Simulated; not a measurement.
# O5Li5Bi, r2SCAN: a self-consistent calculation at fixed positions

Program: an electronic-structure code (development build), plane waves with its own PAW datasets. The cell is strained, with displaced atoms. It was generated, and needn't be a real material.

## Input

Lengths are in Å, energies in eV and positions fractional. Keys for the starting density, mixing and convergence are left out.

```yaml
crystal:
  lattice:
    - [0.003308, 4.236218, 0.017892]
    - [5.108204, -2.114136, -0.031876]
    - [2.058787, -0.022577, -5.656129]
  atoms:
    - { symbol: O, position: [0.513777, 0.963781, 0.900592] }
    - { symbol: O, position: [0.85766, 0.697575, 0.272009] }
    - { symbol: Li, position: [0.339168, 0.605517, 0.376318] }
    - { symbol: Bi, position: [0.964983, 0.008776, 0.018737] }
    - { symbol: Li, position: [0.711099, 0.442306, 0.666844] }
    - { symbol: O, position: [0.113784, 0.263387, 0.670494] }
    - { symbol: Li, position: [0.972376, 0.932917, 0.447651] }
    - { symbol: Li, position: [0.59072, 0.30048, 0.166941] }
    - { symbol: O, position: [0.903781, 0.677682, 0.805243] }
    - { symbol: O, position: [0.12798, 0.303421, 0.176613] }
    - { symbol: Li, position: [0.346728, 0.566465, 0.869228] }
kpoints:
  mp_grid: { grid: [5, 4, 3], shift: [0.0, 0.5, 0.5] }
magnetization:
  spin_polarized: false
scf:
  occupations: { method: fermi_dirac }
  lower_state_search: "off"
hamiltonian:
  pseudopotentials: { kind: paw }
  xc: r2scan
basis:
  ecutwfc: 500
```

## Result

- Free energy: -16280.3781 eV per cell, -1480.0344 eV per atom (its zero depends on the PAW datasets)
- Energy extrapolated to zero smearing: -16280.3776 eV per cell
- Valence electrons: 60
- k-points at the start of the run: 30
- Spin: not polarised

Electrons near each atom are the smooth valence density's integral over a sphere (radii in Å: O 0.95, Li 1.40, Bi 1.40). The spheres may overlap, only waves up to 11 Å⁻¹ are summed, and the values aren't ionic charges.

| Atom | Electrons |
|---|---|
| O 1 | 5.65 |
| O 2 | 5.88 |
| Li 3 | 2.89 |
| Bi 4 | 13.64 |
| Li 5 | 3.67 |
| O 6 | 5.65 |
| Li 7 | 3.53 |
| Li 8 | 2.92 |
| O 9 | 5.64 |
| O 10 | 5.72 |
| Li 11 | 3.39 |

Long-wave Fourier components of the smooth valence density, as the integral over the cell of the density times exp(-iG·r), in electrons:

| h k l | d, Å | Re | Im |
|---|---|---|---|
| 0 0 1 | 5.647 | 15.1 | 1.20 |
| 0 1 0 | 4.794 | 5.02 | 0.42 |
| 0 1 1 | 4.504 | 11.6 | 0.24 |
| 1 0 0 | 3.881 | 17.1 | 2.47 |
| 1 -1 0 | 3.869 | 14.9 | 2.96 |
| 1 -1 -1 | 3.436 | 2.21 | 8.19 |
| 1 0 1 | 3.417 | 2.76 | -0.72 |
| 0 1 -1 | 3.155 | 10.2 | -0.49 |
| 1 0 -1 | 3.017 | 1.98 | 4.19 |
| 1 -1 1 | 2.992 | 2.03 | -2.05 |
| 0 1 2 | 2.914 | -1.00 | 1.37 |
| 0 0 2 | 2.823 | -4.69 | 0.65 |
| 1 -2 -1 | 2.612 | 6.78 | 7.54 |
| 1 1 1 | 2.611 | 4.09 | -0.67 |

This state isn't known to be the ground state.
